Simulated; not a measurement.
# ZnPt5, r2SCAN: a self-consistent calculation at fixed positions

Program: an electronic-structure code (development build), plane waves with its own PAW datasets. The cell is a known structure type with other elements put in, then strained and with its atoms displaced. It was generated, and needn't be a real material.

## Input

Lengths are in Å, energies in eV and positions fractional. Keys for the starting density, mixing and convergence are left out.

```yaml
crystal:
  lattice:
    - [2.50283, 4.394393, -0.059822]
    - [-2.612411, 4.45766, -0.014538]
    - [-0.03713, -0.035201, 4.140048]
  atoms:
    - { symbol: Zn, position: [0.00163, 0.995725, 0.019818] }
    - { symbol: Pt, position: [0.515602, 0.523109, 0.509297] }
    - { symbol: Pt, position: [0.507871, 0.949888, 0.503826] }
    - { symbol: Pt, position: [0.975948, 0.481195, 0.547599] }
    - { symbol: Pt, position: [0.320078, 0.322795, 0.033479] }
    - { symbol: Pt, position: [0.628168, 0.659154, 0.015571] }
kpoints:
  mp_grid: { grid: [4, 4, 4], shift: [0.5, 0.5, 0.0] }
magnetization:
  spin_polarized: false
scf:
  occupations: { method: fermi_dirac }
  lower_state_search: "off"
hamiltonian:
  pseudopotentials: { kind: paw }
  xc: r2scan
basis:
  ecutwfc: 500
```

## Result

- Free energy: -66003.9590 eV per cell, -11000.6598 eV per atom (its zero depends on the PAW datasets)
- Energy extrapolated to zero smearing: -66003.9002 eV per cell
- Valence electrons: 102
- k-points at the start of the run: 32
- Spin: not polarised

Electrons near each atom are the smooth valence density's integral over a sphere (radii in Å: Zn 1.40, Pt 1.40). The spheres may overlap, only waves up to 11 Å⁻¹ are summed, and the values aren't ionic charges.

| Atom | Electrons |
|---|---|
| Zn 1 | 10.90 |
| Pt 2 | 18.13 |
| Pt 3 | 17.86 |
| Pt 4 | 17.77 |
| Pt 5 | 17.25 |
| Pt 6 | 17.79 |

Long-wave Fourier components of the smooth valence density, as its integral over the cell times exp(-iG·r), in electrons:

| h k l | d, Å | Re | Im |
|---|---|---|---|
| 0 1 0 | 4.476 | -18.5 | 4.23 |
| 1 1 0 | 4.425 | -15.7 | -13.4 |
| 1 0 0 | 4.380 | -19.9 | 1.49 |
| 0 0 1 | 4.139 | -3.68 | -0.25 |
| 0 1 1 | 3.050 | 7.58 | -7.08 |
| 1 1 -1 | 3.049 | 7.35 | 8.39 |
| 1 0 -1 | 3.045 | 9.55 | -8.17 |
| 0 1 -1 | 3.028 | 9.43 | -0.96 |
| 1 1 1 | 2.997 | 11.0 | 4.07 |
| 1 0 1 | 2.973 | 5.72 | -2.15 |
| 1 2 0 | 2.583 | 17.6 | 7.28 |
| 1 -1 0 | 2.557 | 17.0 | 5.06 |
| 2 1 0 | 2.528 | 16.0 | 7.99 |
| 0 2 0 | 2.238 | 20.0 | 3.63 |

This state isn't known to be the ground state.
